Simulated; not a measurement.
# F3Bi, a composed functional: a self-consistent calculation at fixed positions

Program: an electronic-structure code (development build), plane waves with its own PAW datasets. The cell matches entry 1534377 of the Crystallography Open Database, at 1.034 times its volume per atom.

## Input

Lengths are in Å, energies in eV and positions fractional. Keys for the starting density, mixing and convergence are left out.

```yaml
crystal:
  lattice:
    - [0.0, 2.963797, 2.963797]
    - [2.963797, 0.0, 2.963797]
    - [2.963797, 2.963797, 0.0]
  atoms:
    - { symbol: F, position: [0.25, 0.25, 0.25] }
    - { symbol: F, position: [0.75, 0.75, 0.75] }
    - { symbol: Bi, position: [0.0, 0.0, 0.0] }
    - { symbol: F, position: [0.5, 0.5, 0.5] }
kpoints:
  mp_grid: { grid: [5, 5, 5], shift: [0.0, 0.0, 0.0] }
magnetization:
  spin_polarized: false
scf:
  occupations: { method: fermi_dirac }
  lower_state_search: "off"
hamiltonian:
  pseudopotentials: { kind: paw }
  xc: { exchange: r2scan, correlation: pbe }
basis:
  ecutwfc: 500
```

## Result

- Free energy: -14839.1177 eV per cell, -3709.7794 eV per atom (its zero depends on the PAW datasets)
- Energy extrapolated to zero smearing: -14839.1177 eV per cell
- Valence electrons: 36
- k-points at the start of the run: 10
- Spin: not polarised

Electrons near each atom are the smooth valence density's integral over a sphere (radii in Å: F 0.96, Bi 1.40). The spheres may overlap, only waves up to 11 Å⁻¹ are summed, and the values aren't ionic charges.

| Atom | Electrons |
|---|---|
| F 1 | 6.71 |
| F 2 | 6.71 |
| Bi 3 | 12.15 |
| F 4 | 6.70 |

Long-wave Fourier components of the smooth valence density, as its integral over the cell times exp(-iG·r), in electrons:

| h k l | d, Å | Re | Im |
|---|---|---|---|
| 0 1 0 | 3.422 | 2.78 | 0.00 |
| 1 0 0 | 3.422 | 2.78 | 0.00 |
| 1 1 1 | 3.422 | 2.78 | 0.00 |
| 0 0 1 | 3.422 | 2.78 | 0.00 |
| 0 1 1 | 2.964 | 2.25 | 0.00 |
| 1 0 1 | 2.964 | 2.25 | 0.00 |
| 1 1 0 | 2.964 | 2.25 | 0.00 |
| 1 1 2 | 2.096 | 17.6 | 0.00 |
| 1 2 1 | 2.096 | 17.6 | 0.00 |
| 1 -1 0 | 2.096 | 17.6 | 0.00 |
| 2 1 1 | 2.096 | 17.6 | 0.00 |
| 0 1 -1 | 2.096 | 17.6 | 0.00 |
| 1 0 -1 | 2.096 | 17.6 | 0.00 |
| 0 1 2 | 1.787 | 0.17 | 0.00 |

This state isn't known to be the ground state.
